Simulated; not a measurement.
# CuCl2Ca2O2, r2SCAN +U: a self-consistent calculation at fixed positions

Program: an electronic-structure code (development build), plane waves with its own PAW datasets. The cell is strained, with displaced atoms. It was generated, and needn't be a real material.

## Input

Lengths are in Å, energies in eV and positions fractional. Keys for the starting density, mixing and convergence are left out.

```yaml
crystal:
  lattice:
    - [3.2e-05, 3.812434, 0.002201]
    - [3.827809, 3.2e-05, -0.002392]
    - [1.918568, 1.901957, -7.411431]
  atoms:
    - { symbol: Cu, position: [0.539855, 0.46086, 0.999485], spin: 3.0 }
    - { symbol: Cl, position: [0.324131, 0.314662, 0.363877] }
    - { symbol: Cl, position: [0.707736, 0.702938, 0.613687] }
    - { symbol: Ca, position: [0.09232, 0.107734, 0.792542] }
    - { symbol: Ca, position: [0.908267, 0.914725, 0.202769] }
    - { symbol: O, position: [0.515515, 0.001606, 0.992041] }
    - { symbol: O, position: [0.985425, 0.494555, 6.2e-05] }
kpoints:
  mp_grid: { grid: [5, 5, 3], shift: [0.5, 0.0, 0.0] }
magnetization:
  spin_polarized: true
scf:
  occupations: { method: fermi_dirac }
  lower_state_search: "off"
hamiltonian:
  pseudopotentials: { kind: paw }
  xc: r2scan
  hubbard:
    projectors: all-electron-ortho-atomic
    sites: [{ species: Cu, l: d, u_eff: 2.93 }]
basis:
  ecutwfc: 500
```

## Result

- Free energy: -13588.4767 eV per cell, -1941.2110 eV per atom (its zero depends on the PAW datasets)
- Valence electrons: 65
- Spin: collinear
- Total spin moment of the cell: about 0.8 μB

Electrons near each atom are the smooth valence density's integral over a sphere (radii in Å: Cu 1.40, Cl 1.28, Ca 1.40, O 0.95). The spheres may overlap, only waves up to 11 Å⁻¹ are summed, and the values aren't ionic charges. The spin moments are the program's own, from other spheres that don't overlap.

| Atom | Electrons | Spin moment, μB |
|---|---|---|
| Cu 1 | 19.83 | 0.54 |
| Cl 2 | 6.29 | 0.00 |
| Cl 3 | 6.27 | 0.00 |
| Ca 4 | 8.48 | 0.00 |
| Ca 5 | 8.49 | 0.00 |
| O 6 | 5.80 | 0.11 |
| O 7 | 5.84 | 0.11 |

Eigenvalues of the Hubbard occupation matrices (spin up; spin down):

- Cu 1 3d: 0.96 0.98 0.99 1.00 1.00; 0.45 0.97 0.99 1.00 1.00

Long-wave Fourier components of the smooth valence density, as the integral over the cell of the density times exp(-iG·r), in electrons:

| h k l | d, Å | Re | Im |
|---|---|---|---|
| 0 0 1 | 7.411 | 25.6 | -0.21 |
| 0 1 1 | 3.707 | -8.85 | -4.47 |
| 0 0 2 | 3.706 | 14.8 | 0.28 |
| 0 1 0 | 3.705 | -7.57 | -4.63 |
| 1 0 0 | 3.693 | -7.42 | 5.16 |
| 1 0 1 | 3.691 | -8.97 | 4.77 |
| 0 1 2 | 3.028 | -11.7 | -2.60 |
| 0 1 -1 | 3.024 | -11.1 | -4.46 |
| 1 0 -1 | 3.020 | -10.8 | 3.67 |
| 1 0 2 | 3.017 | -12.0 | 4.05 |
| 1 1 1 | 2.701 | 21.5 | -1.40 |
| 1 -1 0 | 2.701 | 19.8 | -6.03 |
| 1 -1 -1 | 2.539 | 2.98 | -5.50 |
| 1 1 2 | 2.538 | 3.56 | -0.48 |

This state isn't known to be the ground state.
